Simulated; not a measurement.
# AuZr, HSE06: a self-consistent calculation at fixed positions

Program: an electronic-structure code (development build), plane waves with its own PAW datasets. The cell is a known structure type with other elements put in, then strained and with its atoms displaced. It was generated, and needn't be a real material.

## Input

Lengths are in Å, energies in eV and positions fractional. Keys for the starting density, mixing and convergence are left out.

```yaml
crystal:
  lattice:
    - [3.022065, -0.004128, 0.001314]
    - [-0.004128, 3.01825, 0.001775]
    - [0.001741, 0.002352, 4.014918]
  atoms:
    - { symbol: Au, position: [0.028247, 0.027092, 0.071803] }
    - { symbol: Zr, position: [0.5014, 0.552249, 0.522138] }
kpoints:
  mp_grid: { grid: [4, 4, 3], shift: [0, 0, 0] }
magnetization:
  spin_polarized: false
scf:
  occupations: { method: fermi_dirac, width: 0.0557 }
hamiltonian:
  pseudopotentials: { kind: paw }
  xc: hse06
basis:
  ecutwfc: 420
```

## Result

The hybrid ran on the mesh above. Its free energy and density were then corrected to a 6×6×5 mesh, by adding the change that a PBE run showed between the two meshes.

- Free energy: -17339.0429 eV per cell, -8669.5214 eV per atom (its zero depends on the PAW datasets)
- Valence electrons: 31
- k-points at the start of the run: 26
- Spin: not polarised

Electrons near each atom are the smooth valence density's integral over a sphere (radii in Å: Au 1.40, Zr 1.40). The spheres may overlap, only waves up to 11 Å⁻¹ are summed, and the values aren't ionic charges.

| Atom | Electrons |
|---|---|
| Au 1 | 18.12 |
| Zr 2 | 10.14 |

Long-wave Fourier components of the smooth valence density, as its integral over the cell times exp(-iG·r), in electrons:

| h k l | d, Å | Re | Im |
|---|---|---|---|
| 0 0 1 | 4.015 | 5.13 | -5.20 |
| 1 0 0 | 3.022 | 5.74 | -2.05 |
| 0 1 0 | 3.018 | 6.07 | -0.09 |
| 1 0 1 | 2.416 | 11.8 | -6.09 |
| 0 1 1 | 2.414 | 11.4 | -7.36 |
| 1 0 -1 | 2.413 | 13.2 | 3.08 |
| 0 1 -1 | 2.411 | 13.1 | 1.75 |
| 1 -1 0 | 2.139 | 11.1 | 1.03 |
| 1 1 0 | 2.133 | 10.6 | -3.80 |
| 0 0 2 | 2.007 | 7.45 | -6.41 |
| 1 -1 -1 | 1.888 | 3.18 | 1.47 |
| 1 -1 1 | 1.887 | 2.88 | -3.26 |
| 1 1 1 | 1.885 | 1.91 | -3.21 |
| 1 1 -1 | 1.882 | 3.50 | 1.18 |

This state isn't known to be the ground state.
